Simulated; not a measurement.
# LaSe, r2SCAN: a self-consistent calculation at fixed positions

Program: an electronic-structure code (development build), plane waves with its own PAW datasets. The cell is strained, with displaced atoms. It was generated, and needn't be a real material.

## Input

Lengths are in Å, energies in eV and positions fractional. Keys for the starting density, mixing and convergence are left out.

```yaml
crystal:
  lattice:
    - [-0.006328, 3.006685, 3.006073]
    - [3.008666, -0.003958, 3.003703]
    - [3.012046, 3.007695, -0.007338]
  atoms:
    - { symbol: La, position: [0.01304, 0.998266, 0.987657] }
    - { symbol: Se, position: [0.521357, 0.495386, 0.517208] }
kpoints:
  mp_grid: { grid: [5, 5, 5], shift: [0.5, 0.0, 0.5] }
magnetization:
  spin_polarized: false
scf:
  occupations: { method: gaussian, width: 0.0139 }
  lower_state_search: "off"
hamiltonian:
  pseudopotentials: { kind: paw }
  xc: r2scan
basis:
  ecutwfc: 500
```

## Result

- Free energy: -11747.1924 eV per cell, -5873.5962 eV per atom (its zero depends on the PAW datasets)
- Energy extrapolated to zero smearing: -11747.1922 eV per cell
- Valence electrons: 27
- k-points at the start of the run: 63
- Spin: not polarised

Electrons near each atom are the smooth valence density's integral over a sphere (radii in Å: La 1.40, Se 1.40). The spheres may overlap, only waves up to 11 Å⁻¹ are summed, and the values aren't ionic charges.

| Atom | Electrons |
|---|---|
| La 1 | 8.24 |
| Se 2 | 15.27 |

Long-wave Fourier components of the smooth valence density, as the integral over the cell of the density times exp(-iG·r), in electrons:

| h k l | d, Å | Re | Im |
|---|---|---|---|
| 0 0 1 | 3.481 | -6.90 | 1.69 |
| 1 0 0 | 3.479 | -6.87 | 1.19 |
| 0 1 0 | 3.475 | -6.96 | -0.29 |
| 1 1 1 | 3.469 | -6.68 | 2.57 |
| 0 1 1 | 3.014 | 14.9 | -0.51 |
| 1 0 1 | 3.009 | 14.7 | -2.65 |
| 1 1 0 | 3.009 | 14.9 | -1.43 |
| 1 0 -1 | 2.133 | 10.0 | -0.49 |
| 1 -1 0 | 2.130 | 9.90 | -1.51 |
| 0 1 -1 | 2.129 | 9.93 | 1.02 |
| 1 1 2 | 2.128 | 9.58 | -2.47 |
| 2 1 1 | 2.126 | 9.49 | -2.95 |
| 1 2 1 | 2.126 | 9.87 | -1.49 |
| 1 -1 -1 | 1.819 | -6.07 | 0.24 |

This state isn't known to be the ground state.
